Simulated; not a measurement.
# Fe2O6La2, LDA +U: a self-consistent calculation at fixed positions

Program: an electronic-structure code (development build), plane waves with its own PAW datasets. The cell is a known structure type with other elements put in, at an estimated volume. It was generated, and needn't be a real material.

## Input

Lengths are in Å, energies in eV and positions fractional. Keys for the starting density, mixing and convergence are left out.

```yaml
crystal:
  lattice:
    - [0.0, 4.00360786, 4.00360786]
    - [4.00360786, 0.0, 4.00360786]
    - [4.00360786, 4.00360786, 0.0]
  atoms:
    - { symbol: Fe, position: [0.0, 0.0, 0.0], spin: 5.0 }
    - { symbol: Fe, position: [0.5, 0.5, 0.5], spin: 5.0 }
    - { symbol: O, position: [0.75, 0.25, 0.25] }
    - { symbol: O, position: [0.25, 0.75, 0.75] }
    - { symbol: O, position: [0.25, 0.75, 0.25] }
    - { symbol: O, position: [0.75, 0.25, 0.75] }
    - { symbol: O, position: [0.25, 0.25, 0.75] }
    - { symbol: O, position: [0.75, 0.75, 0.25] }
    - { symbol: La, position: [0.25, 0.25, 0.25] }
    - { symbol: La, position: [0.75, 0.75, 0.75] }
kpoints:
  mp_grid: { grid: [4, 4, 4], shift: [0.0, 0.0, 0.0] }
magnetization:
  spin_polarized: true
scf:
  occupations: { method: fermi_dirac, width: 0.0213 }
hamiltonian:
  pseudopotentials: { kind: paw }
  xc: lda
  hubbard:
    projectors: all-electron-ortho-atomic
    sites: [{ species: Fe, l: d, u_eff: 2.62 }]
basis:
  ecutwfc: 420
```

## Result

- Free energy: -24329.1612 eV per cell, -2432.9161 eV per atom (its zero depends on the PAW datasets)
- Energy extrapolated to zero smearing: -24329.1612 eV per cell
- Valence electrons: 90
- k-points at the start of the run: 36 (the crystal's symmetry wasn't imposed)
- Spin: collinear
- Total spin moment of the cell: about 0.0 μB

Electrons near each atom are the smooth valence density's integral over a sphere (radii in Å: Fe 1.40, O 0.95, La 1.40). The spheres may overlap, only waves up to 11 Å⁻¹ are summed, and the values aren't ionic charges. The spin moments are the program's own, from other spheres that don't overlap.

| Atom | Electrons | Spin moment, μB |
|---|---|---|
| Fe 1 | 16.03 | -3.71 |
| Fe 2 | 16.03 | 3.71 |
| O 3 | 5.64 | 0.00 |
| O 4 | 5.64 | 0.00 |
| O 5 | 5.64 | 0.00 |
| O 6 | 5.64 | 0.00 |
| O 7 | 5.64 | 0.00 |
| O 8 | 5.64 | 0.00 |
| La 9 | 8.00 | 0.00 |
| La 10 | 8.00 | 0.00 |

Long-wave Fourier components of the smooth valence density, as its integral over the cell times exp(-iG·r), in electrons:

| h k l | d, Å | Re | Im |
|---|---|---|---|
| 0 1 1 | 4.004 | 24.2 | 0.00 |
| 1 0 1 | 4.004 | 24.2 | 0.00 |
| 1 1 0 | 4.004 | 24.2 | 0.00 |
| 0 1 -1 | 2.831 | 20.2 | 0.00 |
| 1 0 -1 | 2.831 | 20.2 | 0.00 |
| 1 1 2 | 2.831 | 20.2 | 0.00 |
| 1 2 1 | 2.831 | 20.2 | 0.00 |
| 1 -1 0 | 2.831 | 20.2 | 0.00 |
| 2 1 1 | 2.831 | 20.2 | 0.00 |
| 0 0 2 | 2.312 | -7.30 | 0.00 |
| 0 2 0 | 2.312 | -7.30 | 0.00 |
| 2 0 0 | 2.312 | -7.30 | 0.00 |
| 2 2 2 | 2.312 | -7.30 | 0.00 |
| 0 2 2 | 2.002 | 37.5 | 0.00 |

This state isn't known to be the ground state.
